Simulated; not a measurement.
# NiSiMn, a composed functional: a self-consistent calculation at fixed positions

Program: an electronic-structure code (development build), plane waves with its own PAW datasets. The cell is a known structure type with other elements put in, then strained and with its atoms displaced. It was generated, and needn't be a real material.

## Input

Lengths are in Å, energies in eV and positions fractional. Keys for the starting density, mixing and convergence are left out.

```yaml
crystal:
  lattice:
    - [0.02226, 2.792068, 2.786393]
    - [2.762166, 0.016499, 2.792155]
    - [2.776644, 2.812307, 0.002021]
  atoms:
    - { symbol: Ni, position: [0.211836, 0.299974, 0.285276] }
    - { symbol: Si, position: [0.980539, 0.014266, 0.986627] }
    - { symbol: Mn, position: [0.502877, 0.530773, 0.45638] }
kpoints:
  mp_grid: { grid: [6, 6, 6], shift: [0.0, 0.0, 0.0] }
magnetization:
  spin_polarized: false
scf:
  occupations: { method: fermi_dirac, width: 0.066 }
  lower_state_search: "off"
hamiltonian:
  pseudopotentials: { kind: paw }
  xc: { exchange: { slater: 0.77, b88: 0.23 }, correlation: pbesol }
basis:
  ecutwfc: 420
```

## Result

- Free energy: -10218.3226 eV per cell, -3406.1075 eV per atom (its zero depends on the PAW datasets)
- Energy extrapolated to zero smearing: -10218.2618 eV per cell
- Valence electrons: 37
- k-points at the start of the run: 112
- Spin: not polarised

Electrons near each atom are the smooth valence density's integral over a sphere (radii in Å: Ni 1.38, Si 1.40, Mn 1.40). The spheres may overlap, only waves up to 11 Å⁻¹ are summed, and the values aren't ionic charges.

| Atom | Electrons |
|---|---|
| Ni 1 | 18.22 |
| Si 2 | 3.43 |
| Mn 3 | 14.59 |

Long-wave Fourier components of the smooth valence density, as its integral over the cell times exp(-iG·r), in electrons:

| h k l | d, Å | Re | Im |
|---|---|---|---|
| 1 1 1 | 3.226 | -5.44 | 12.9 |
| 0 0 1 | 3.223 | -12.3 | -16.5 |
| 0 1 0 | 3.200 | -13.7 | -11.3 |
| 1 0 0 | 3.191 | -6.21 | -13.2 |
| 1 0 1 | 2.794 | -2.76 | 2.45 |
| 1 1 0 | 2.788 | -2.62 | -1.09 |
| 0 1 1 | 2.758 | -0.65 | 7.48 |
| 1 1 2 | 1.976 | 15.9 | -2.65 |
| 0 1 -1 | 1.975 | 16.8 | -4.25 |
| 2 1 1 | 1.972 | 17.6 | -0.24 |
| 1 2 1 | 1.964 | 15.6 | -6.81 |
| 1 0 -1 | 1.958 | 16.1 | 2.44 |
| 1 -1 0 | 1.950 | 15.8 | 6.60 |
| 1 0 2 | 1.689 | -3.65 | 5.44 |

This state isn't known to be the ground state.
